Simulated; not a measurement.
# Na4B4, PBE: a self-consistent calculation at fixed positions

Program: an electronic-structure code (development build), plane waves with its own PAW datasets. The cell is a known structure type with other elements put in, at an estimated volume, with no exact symmetry. It was generated, and needn't be a real material.

## Input

Lengths are in Å, energies in eV and positions fractional. Keys for the starting density, mixing and convergence are left out.

```yaml
crystal:
  lattice:
    - [4.44677007, 0.19538334, 0.00860935]
    - [0.19453179, 4.43989741, -0.03234014]
    - [2.11114786, 0.05710523, 4.91383742]
  atoms:
    - { symbol: Na, position: [0.21013, 0.847418, 0.105189] }
    - { symbol: Na, position: [0.307488, 0.361067, 0.401608] }
    - { symbol: Na, position: [0.816812, 0.142198, 0.90584] }
    - { symbol: Na, position: [0.720385, 0.66843, 0.58974] }
    - { symbol: B, position: [0.19862, 0.841941, 0.608943] }
    - { symbol: B, position: [0.294073, 0.355973, 0.898557] }
    - { symbol: B, position: [0.785625, 0.129038, 0.4092] }
    - { symbol: B, position: [0.716575, 0.645627, 0.11564] }
kpoints:
  mp_grid: { grid: [5, 4, 4], shift: [0.0, 0.5, 0.5] }
magnetization:
  spin_polarized: false
scf:
  occupations: { method: fermi_dirac }
hamiltonian:
  pseudopotentials: { kind: paw }
  xc: pbe
basis:
  ecutwfc: 420
```

## Result

- Free energy: -6554.2950 eV per cell, -819.2869 eV per atom (its zero depends on the PAW datasets)
- Energy extrapolated to zero smearing: -6554.2431 eV per cell
- Valence electrons: 48
- k-points at the start of the run: 40
- Spin: not polarised

Electrons near each atom are the smooth valence density's integral over a sphere (radii in Å: Na 1.40, B 1.15). The spheres may overlap, only waves up to 11 Å⁻¹ are summed, and the values aren't ionic charges.

| Atom | Electrons |
|---|---|
| Na 1 | 8.85 |
| Na 2 | 8.80 |
| Na 3 | 8.85 |
| Na 4 | 8.83 |
| B 5 | 2.34 |
| B 6 | 2.28 |
| B 7 | 2.32 |
| B 8 | 2.31 |

Long-wave Fourier components of the smooth valence density, as its integral over the cell times exp(-iG·r), in electrons:

| h k l | d, Å | Re | Im |
|---|---|---|---|
| 0 0 1 | 4.909 | -0.46 | -0.74 |
| 0 1 0 | 4.427 | 0.55 | 1.36 |
| 1 0 0 | 4.071 | 0.94 | 0.03 |
| 1 0 1 | 4.011 | -5.83 | 0.66 |
| 0 1 -1 | 3.312 | 9.89 | -1.69 |
| 0 1 1 | 3.264 | 10.5 | -0.15 |
| 1 1 0 | 3.134 | 5.38 | 1.31 |
| 1 1 1 | 3.086 | 16.6 | -2.57 |
| 1 -1 0 | 2.876 | 6.03 | 0.90 |
| 1 -1 1 | 2.870 | -16.5 | 1.28 |
| 1 0 -1 | 2.658 | 16.5 | -1.79 |
| 1 0 2 | 2.608 | 0.13 | 1.06 |
| 0 0 2 | 2.455 | 9.26 | -0.13 |
| 1 1 -1 | 2.347 | 11.0 | -0.74 |

This state isn't known to be the ground state.
